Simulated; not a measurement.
# Ag6Se3Rb2, RPBE: a self-consistent calculation at fixed positions

Program: an electronic-structure code (development build), plane waves with its own PAW datasets. The cell is a crystal's, with a point defect. It was generated, and needn't be a real material.

## Input

Lengths are in Å, energies in eV and positions fractional. Keys for the starting density, mixing and convergence are left out.

```yaml
crystal:
  lattice:
    - [-0.031283, 4.310845, 0.022146]
    - [8.080911, -2.214532, 0.082082]
    - [3.386569, -0.066154, -7.849459]
  atoms:
    - { symbol: Ag, position: [0.081702, 0.112969, 0.6036] }
    - { symbol: Ag, position: [0.956437, 0.890898, 0.422068] }
    - { symbol: Se, position: [0.511924, 0.038741, 0.771805] }
    - { symbol: Ag, position: [0.603974, 0.182178, 0.35649] }
    - { symbol: Ag, position: [0.367529, 0.792629, 0.681404] }
    - { symbol: Ag, position: [0.711004, 0.368899, 0.565468] }
    - { symbol: Ag, position: [0.320411, 0.644664, 0.427927] }
    - { symbol: Se, position: [0.202537, 0.404691, 0.298683] }
    - { symbol: Se, position: [0.782034, 0.600934, 0.703568] }
    - { symbol: Rb, position: [0.200782, 0.269753, 0.961306] }
    - { symbol: Rb, position: [0.850175, 0.729752, 0.061635] }
kpoints:
  mp_grid: { grid: [4, 3, 3], shift: [0.0, 0.5, 0.5] }
magnetization:
  spin_polarized: false
scf:
  occupations: { method: fermi_dirac, width: 0.0944 }
  lower_state_search: "off"
hamiltonian:
  pseudopotentials: { kind: paw }
  xc: rpbe
total_charge: 1
basis:
  ecutwfc: 420
```

## Result

- Free energy: -68577.1833 eV per cell, -6234.2894 eV per atom (its zero depends on the PAW datasets)
- Energy extrapolated to zero smearing: -68577.1242 eV per cell
- Valence electrons: 179
- k-points at the start of the run: 19
- Spin: not polarised

Electrons near each atom are the smooth valence density's integral over a sphere (radii in Å: Ag 1.40, Se 1.40, Rb 1.40). The spheres may overlap, only waves up to 11 Å⁻¹ are summed, and the values aren't ionic charges.

| Atom | Electrons |
|---|---|
| Ag 1 | 18.17 |
| Ag 2 | 17.98 |
| Se 3 | 15.25 |
| Ag 4 | 17.98 |
| Ag 5 | 18.19 |
| Ag 6 | 18.10 |
| Ag 7 | 17.98 |
| Se 8 | 14.99 |
| Se 9 | 15.06 |
| Rb 10 | 7.45 |
| Rb 11 | 7.46 |

Long-wave Fourier components of the smooth valence density, as its integral over the cell times exp(-iG·r), in electrons:

| h k l | d, Å | Re | Im |
|---|---|---|---|
| 0 0 1 | 7.888 | -72.6 | 17.8 |
| 0 1 0 | 7.442 | 4.38 | -1.57 |
| 0 1 1 | 6.901 | -13.8 | 15.4 |
| 0 1 -1 | 4.600 | 11.1 | -12.8 |
| 0 1 2 | 4.223 | 2.40 | 3.08 |
| 1 -1 0 | 4.151 | -7.33 | -5.65 |
| 1 0 0 | 4.130 | -6.00 | -3.89 |
| 0 2 1 | 4.015 | 15.9 | 9.33 |
| 0 0 2 | 3.944 | -6.00 | 4.54 |
| 1 -1 -1 | 3.865 | -9.52 | 12.7 |
| 1 0 1 | 3.814 | -10.9 | -12.3 |
| 0 2 0 | 3.721 | -12.5 | -9.23 |
| 1 0 -1 | 3.521 | 7.91 | 10.6 |
| 1 -1 1 | 3.507 | 23.3 | -8.15 |

This state isn't known to be the ground state.
